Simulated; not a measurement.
# SrFeO3, r2SCANh: a self-consistent calculation at fixed positions

Program: an electronic-structure code (development build), plane waves with its own PAW datasets. The cell is a known structure type with other elements put in, then strained and with its atoms displaced. It was generated, and needn't be a real material.

## Input

Lengths are in Å, energies in eV and positions fractional. Keys for the starting density, mixing and convergence are left out.

```yaml
crystal:
  lattice:
    - [3.842504, 0.022559, -0.085943]
    - [0.022559, 3.876508, -0.028126]
    - [-0.085943, -0.028126, 3.850708]
  atoms:
    - { symbol: Sr, position: [0.990162, 0.001288, 0.000694] }
    - { symbol: Fe, position: [0.494487, 0.507442, 0.509414] }
    - { symbol: O, position: [0.454629, 0.530226, 0.003737] }
    - { symbol: O, position: [0.026765, 0.481298, 0.493463] }
    - { symbol: O, position: [0.509597, 0.013226, 0.481019] }
kpoints:
  mp_grid: { grid: [3, 3, 3], shift: [0, 0, 0] }
magnetization:
  spin_polarized: false
scf:
  occupations: { method: fermi_dirac }
hamiltonian:
  pseudopotentials: { kind: paw }
  xc: r2scanh
basis:
  ecutwfc: 500
```

## Result

The hybrid ran on the mesh above. Its free energy and density were then corrected to a 5×5×5 mesh, by adding the change that an r2SCAN run showed between the two meshes.

- Free energy: -9746.0062 eV per cell, -1949.2012 eV per atom (its zero depends on the PAW datasets)
- Valence electrons: 44
- k-points at the start of the run: 14
- Spin: not polarised

Electrons near each atom are the smooth valence density's integral over a sphere (radii in Å: Sr 1.40, Fe 1.40, O 0.95). The spheres may overlap, only waves up to 11 Å⁻¹ are summed, and the values aren't ionic charges.

| Atom | Electrons |
|---|---|
| Sr 1 | 8.04 |
| Fe 2 | 16.68 |
| O 3 | 5.70 |
| O 4 | 5.71 |
| O 5 | 5.69 |

Long-wave Fourier components of the smooth valence density, as the integral over the cell of the density times exp(-iG·r), in electrons:

| h k l | d, Å | Re | Im |
|---|---|---|---|
| 0 1 0 | 3.876 | -11.6 | 0.48 |
| 0 0 1 | 3.848 | -11.6 | -0.22 |
| 1 0 0 | 3.839 | -11.6 | -2.06 |
| 1 0 -1 | 2.780 | 10.9 | 0.12 |
| 0 1 -1 | 2.750 | 10.7 | 2.02 |
| 1 1 0 | 2.743 | 10.6 | 1.33 |
| 1 -1 0 | 2.713 | 10.0 | 4.16 |
| 0 1 1 | 2.712 | 10.3 | 0.24 |
| 1 0 1 | 2.659 | 10.3 | -0.34 |
| 1 1 -1 | 2.279 | 4.29 | -1.12 |
| 1 -1 -1 | 2.240 | 3.69 | -0.89 |
| 1 -1 1 | 2.195 | 3.53 | 1.13 |
| 1 1 1 | 2.191 | 4.00 | 0.91 |
| 0 2 0 | 1.938 | 18.5 | -1.66 |

This state isn't known to be the ground state. Spin polarisation was switched off, and a magnetic state may lie much lower.
